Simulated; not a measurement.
# SeLa, PBE: a self-consistent calculation at fixed positions

Program: an electronic-structure code (development build), plane waves with its own PAW datasets. The cell is a known structure type with other elements put in, at an estimated volume. It was generated, and needn't be a real material.

## Input

Lengths are in Å, energies in eV and positions fractional. Keys for the starting density, mixing and convergence are left out.

```yaml
crystal:
  lattice:
    - [0.0, 2.914897, 2.914897]
    - [2.914897, 0.0, 2.914897]
    - [2.914897, 2.914897, 0.0]
  atoms:
    - { symbol: Se, position: [0.5, 0.5, 0.5] }
    - { symbol: La, position: [0.0, 0.0, 0.0] }
kpoints:
  mp_grid: { grid: [5, 5, 5], shift: [0.0, 0.0, 0.0] }
magnetization:
  spin_polarized: false
scf:
  occupations: { method: fermi_dirac, width: 0.0172 }
  lower_state_search: "off"
hamiltonian:
  pseudopotentials: { kind: paw }
  xc: pbe
basis:
  ecutwfc: 420
```

## Result

- Free energy: -11722.9011 eV per cell, -5861.4505 eV per atom (its zero depends on the PAW datasets)
- Energy extrapolated to zero smearing: -11722.8989 eV per cell
- Valence electrons: 27
- k-points at the start of the run: 10
- Spin: not polarised

Electrons near each atom are the smooth valence density's integral over a sphere (radii in Å: Se 1.40, La 1.40). The spheres may overlap, only waves up to 11 Å⁻¹ are summed, and the values aren't ionic charges.

| Atom | Electrons |
|---|---|
| Se 1 | 15.33 |
| La 2 | 8.38 |

Long-wave Fourier components of the smooth valence density, as its integral over the cell times exp(-iG·r), in electrons:

| h k l | d, Å | Re | Im |
|---|---|---|---|
| 0 0 1 | 3.366 | -6.90 | 0.00 |
| 0 1 0 | 3.366 | -6.90 | 0.00 |
| 1 0 0 | 3.366 | -6.90 | 0.00 |
| 1 1 1 | 3.366 | -6.90 | 0.00 |
| 0 1 1 | 2.915 | 14.5 | 0.00 |
| 1 0 1 | 2.915 | 14.5 | 0.00 |
| 1 1 0 | 2.915 | 14.5 | 0.00 |
| 0 1 -1 | 2.061 | 9.60 | 0.00 |
| 1 0 -1 | 2.061 | 9.60 | 0.00 |
| 1 1 2 | 2.061 | 9.60 | 0.00 |
| 1 -1 0 | 2.061 | 9.60 | 0.00 |
| 1 2 1 | 2.061 | 9.60 | 0.00 |
| 2 1 1 | 2.061 | 9.60 | 0.00 |
| 0 1 2 | 1.758 | -5.97 | 0.00 |

This state isn't known to be the ground state.
